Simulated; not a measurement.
# Y3Rh9B3, PBE: a self-consistent calculation at fixed positions

Program: an electronic-structure code (development build), plane waves with its own PAW datasets. The cell is a slab in vacuum. It was generated, and needn't be a real material.

## Input

Lengths are in Å, energies in eV and positions fractional. Keys for the starting density, mixing and convergence are left out.

```yaml
crystal:
  lattice:
    - [4.176042, 0.0, 0.0]
    - [-0.457291, -4.194393, 0.0]
    - [0.0, 0.0, 27.40322208]
  atoms:
    - { symbol: "Y", position: [0.006576, 0.961988, 0.39192173] }
    - { symbol: "Y", position: [0.007427, 0.9452, 0.54154056] }
    - { symbol: "Y", position: [0.060975, 0.876178, 0.6898175] }
    - { symbol: Rh, position: [0.525254, 0.483523, 0.38914932], spin: 1.0 }
    - { symbol: Rh, position: [0.515082, 0.419135, 0.54122643], spin: 1.0 }
    - { symbol: Rh, position: [0.537129, 0.368188, 0.68376203], spin: 1.0 }
    - { symbol: Rh, position: [0.513031, 0.997262, 0.3114938], spin: 1.0 }
    - { symbol: Rh, position: [0.525107, 0.970072, 0.45609782], spin: 1.0 }
    - { symbol: Rh, position: [0.544647, 0.941754, 0.61726861], spin: -1.0 }
    - { symbol: Rh, position: [0.980114, 0.482288, 0.3101825], spin: -1.0 }
    - { symbol: Rh, position: [0.011353, 0.447522, 0.46447867], spin: -1.0 }
    - { symbol: Rh, position: [0.061055, 0.443673, 0.6171341], spin: -1.0 }
    - { symbol: B, position: [0.49359, 0.481173, 0.3112441] }
    - { symbol: B, position: [0.521684, 0.477373, 0.46219518] }
    - { symbol: B, position: [0.533088, 0.423612, 0.61697784] }
kpoints:
  mp_grid: { grid: [4, 4, 1], shift: [0.0, 0.0, 0.0] }
magnetization:
  spin_polarized: true
scf:
  occupations: { method: fermi_dirac }
hamiltonian:
  pseudopotentials: { kind: paw }
  xc: pbe
efield:
  axis: 3
  dipole_correction: true
basis:
  ecutwfc: 420
```

## Result

- Free energy: -69645.1059 eV per cell, -4643.0071 eV per atom (its zero depends on the PAW datasets)
- Energy extrapolated to zero smearing: -69644.9161 eV per cell
- Valence electrons: 195
- k-points at the start of the run: 10
- Spin: collinear, with every site's spin moment under 0.01 μB

Electrons near each atom are the smooth valence density's integral over a sphere (radii in Å: Y 1.40, Rh 1.40, B 1.15). The spheres may overlap, only waves up to 11 Å⁻¹ are summed, and the values aren't ionic charges.

| Atom | Electrons |
|---|---|
| Y 1 | 9.10 |
| Y 2 | 8.99 |
| Y 3 | 8.98 |
| Rh 4 | 16.55 |
| Rh 5 | 16.45 |
| Rh 6 | 16.61 |
| Rh 7 | 16.27 |
| Rh 8 | 16.55 |
| Rh 9 | 16.59 |
| Rh 10 | 16.29 |
| Rh 11 | 16.52 |
| Rh 12 | 16.61 |
| B 13 | 3.16 |
| B 14 | 3.43 |
| B 15 | 3.81 |

Long-wave Fourier components of the smooth valence density, as its integral over the cell times exp(-iG·r), in electrons:

| h k l | d, Å | Re | Im |
|---|---|---|---|
| 0 0 1 | 27.403 | -136 | -3.45 |
| 0 0 2 | 13.702 | 19.1 | -0.13 |
| 0 0 3 | 9.134 | 45.3 | 4.99 |
| 0 0 4 | 6.851 | -24.8 | 0.55 |
| 0 0 5 | 5.481 | -17.7 | -16.1 |
| 0 0 6 | 4.567 | 18.2 | 26.2 |
| 0 1 0 | 4.194 | -20.1 | -12.9 |
| 1 0 0 | 4.151 | -24.4 | 6.30 |
| 0 1 1 | 4.146 | 18.9 | 8.41 |
| 0 1 -1 | 4.146 | 10.2 | 9.34 |
| 1 0 1 | 4.105 | 21.2 | -6.22 |
| 1 0 -1 | 4.105 | 13.1 | -2.10 |
| 0 1 2 | 4.011 | -8.40 | -0.79 |
| 0 1 -2 | 4.011 | 1.78 | -1.92 |

This state isn't known to be the ground state.
